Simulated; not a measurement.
# Br6C2H2, r2SCAN: a self-consistent calculation at fixed positions

Program: an electronic-structure code (development build), plane waves with its own PAW datasets. The cell is strained, with displaced atoms. It was generated, and needn't be a real material.

## Input

Lengths are in Å, energies in eV and positions fractional. Keys for the starting density, mixing and convergence are left out.

```yaml
crystal:
  lattice:
    - [2.902891, 5.369663, 0.006493]
    - [-3.294871, 5.595973, -0.069693]
    - [0.08778, -0.042041, 7.373987]
  atoms:
    - { symbol: Br, position: [0.644591, 0.955465, 0.006523] }
    - { symbol: Br, position: [0.069527, 0.644118, 0.520632] }
    - { symbol: Br, position: [0.360376, 0.672707, 0.987227] }
    - { symbol: Br, position: [0.322307, 0.059361, 0.523204] }
    - { symbol: Br, position: [0.931223, 0.387428, 0.997066] }
    - { symbol: Br, position: [0.62144, 0.311665, 0.522046] }
    - { symbol: C, position: [0.66851, 0.649813, 0.058583] }
    - { symbol: C, position: [0.307, 0.339057, 0.584759] }
    - { symbol: H, position: [0.672984, 0.684934, 0.249587] }
    - { symbol: H, position: [0.32746, 0.317366, 0.725213] }
kpoints:
  mp_grid: { grid: [4, 3, 3], shift: [0.0, 0.0, 0.5] }
magnetization:
  spin_polarized: false
scf:
  occupations: { method: fermi_dirac }
  lower_state_search: "off"
hamiltonian:
  pseudopotentials: { kind: paw }
  xc: r2scan
basis:
  ecutwfc: 500
```

## Result

- Free energy: -17289.3674 eV per cell, -1728.9367 eV per atom (its zero depends on the PAW datasets)
- Energy extrapolated to zero smearing: -17289.3674 eV per cell
- Valence electrons: 52
- k-points at the start of the run: 19
- Spin: not polarised

Electrons near each atom are the smooth valence density's integral over a sphere (radii in Å: Br 1.40, C 1.06, H 0.66). The spheres may overlap, only waves up to 11 Å⁻¹ are summed, and the values aren't ionic charges.

| Atom | Electrons |
|---|---|
| Br 1 | 6.18 |
| Br 2 | 6.32 |
| Br 3 | 6.25 |
| Br 4 | 6.34 |
| Br 5 | 6.56 |
| Br 6 | 6.28 |
| C 7 | 4.14 |
| C 8 | 4.39 |
| H 9 | 0.59 |
| H 10 | 0.95 |

Long-wave Fourier components of the smooth valence density, as its integral over the cell times exp(-iG·r), in electrons:

| h k l | d, Å | Re | Im |
|---|---|---|---|
| 0 0 1 | 7.372 | 0.26 | 3.33 |
| 0 1 0 | 5.558 | -6.05 | -0.07 |
| 1 1 0 | 5.472 | -5.90 | 0.64 |
| 1 0 0 | 5.226 | -6.66 | -1.16 |
| 0 1 -1 | 4.495 | -4.76 | 9.87 |
| 1 1 -1 | 4.415 | 2.98 | -10.2 |
| 0 1 1 | 4.383 | 2.55 | 8.57 |
| 1 1 1 | 4.373 | -3.87 | -10.2 |
| 1 0 1 | 4.294 | 3.55 | 9.30 |
| 1 0 -1 | 4.233 | -5.09 | 9.70 |
| 0 0 2 | 3.686 | 23.9 | -7.23 |
| 1 2 0 | 3.246 | -3.88 | 1.04 |
| 0 1 -2 | 3.110 | -0.71 | -1.03 |
| 1 -1 0 | 3.092 | -3.39 | -0.56 |

This state isn't known to be the ground state.
